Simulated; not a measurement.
# ReO6Sr2Zn, r2SCAN: a self-consistent calculation at fixed positions

Program: an electronic-structure code (development build), plane waves with its own PAW datasets. The cell is a slab in vacuum. It was generated, and needn't be a real material.

## Input

Lengths are in Å, energies in eV and positions fractional. Keys for the starting density, mixing and convergence are left out.

```yaml
crystal:
  lattice:
    - [5.572273, 0.0, 0.0]
    - [-0.229013, 5.386191, 0.0]
    - [0.0, 0.0, 19.22014326]
  atoms:
    - { symbol: Re, position: [0.886758, 0.869415, 0.54478302] }
    - { symbol: O, position: [0.118617, 0.634793, 0.54884453] }
    - { symbol: O, position: [0.636296, 0.11165, 0.54437679] }
    - { symbol: O, position: [0.640139, 0.633558, 0.55775564] }
    - { symbol: O, position: [0.394623, 0.372557, 0.44684727] }
    - { symbol: O, position: [0.129342, 0.094076, 0.53495827] }
    - { symbol: O, position: [0.858606, 0.80658, 0.44519208] }
    - { symbol: Sr, position: [0.389276, 0.860421, 0.44525634] }
    - { symbol: Sr, position: [0.86398, 0.346346, 0.44224436] }
    - { symbol: Zn, position: [0.388007, 0.362644, 0.54852029] }
kpoints:
  mp_grid: { grid: [3, 4, 1], shift: [0.5, 0.5, 0.0] }
magnetization:
  spin_polarized: true
scf:
  occupations: { method: fermi_dirac }
hamiltonian:
  pseudopotentials: { kind: paw }
  xc: r2scan
efield:
  axis: 3
  dipole_correction: true
  amplitude: -0.197
basis:
  ecutwfc: 500
```

## Result

- Free energy: -24731.1454 eV per cell, -2473.1145 eV per atom (its zero depends on the PAW datasets)
- Energy extrapolated to zero smearing: -24731.1236 eV per cell
- Valence electrons: 83
- k-points at the start of the run: 6
- Spin: collinear
- Total spin moment of the cell: about 1.0 μB

Electrons near each atom are the smooth valence density's integral over a sphere (radii in Å: Re 1.40, O 0.95, Sr 1.40, Zn 1.40). The spheres may overlap, only waves up to 11 Å⁻¹ are summed, and the values aren't ionic charges. The spin moments are the program's own, from other spheres that don't overlap.

| Atom | Electrons | Spin moment, μB |
|---|---|---|
| Re 1 | 14.79 | 0.33 |
| O 2 | 5.75 | 0.14 |
| O 3 | 5.74 | 0.10 |
| O 4 | 5.75 | -0.01 |
| O 5 | 5.62 | 0.01 |
| O 6 | 5.84 | -0.01 |
| O 7 | 5.69 | 0.01 |
| Sr 8 | 8.01 | 0.00 |
| Sr 9 | 8.01 | 0.00 |
| Zn 10 | 11.75 | 0.00 |

Long-wave Fourier components of the smooth valence density, as its integral over the cell times exp(-iG·r), in electrons:

| h k l | d, Å | Re | Im |
|---|---|---|---|
| 0 0 1 | 19.220 | -77.9 | 3.95 |
| 0 0 2 | 9.610 | 63.8 | -7.86 |
| 0 0 3 | 6.407 | -43.7 | 11.5 |
| 1 0 0 | 5.567 | -0.13 | 3.43 |
| 0 1 0 | 5.386 | 1.11 | 3.13 |
| 1 0 1 | 5.347 | -0.17 | -2.65 |
| 1 0 -1 | 5.347 | 0.12 | -3.45 |
| 0 1 1 | 5.186 | -2.26 | -2.32 |
| 0 1 -1 | 5.186 | -0.41 | -3.31 |
| 1 0 2 | 4.817 | 0.62 | 1.26 |
| 1 0 -2 | 4.817 | 0.26 | 2.77 |
| 0 0 4 | 4.805 | 21.4 | -14.6 |
| 0 1 2 | 4.699 | 3.45 | 0.97 |
| 0 1 -2 | 4.699 | 0.40 | 2.90 |

This state isn't known to be the ground state.
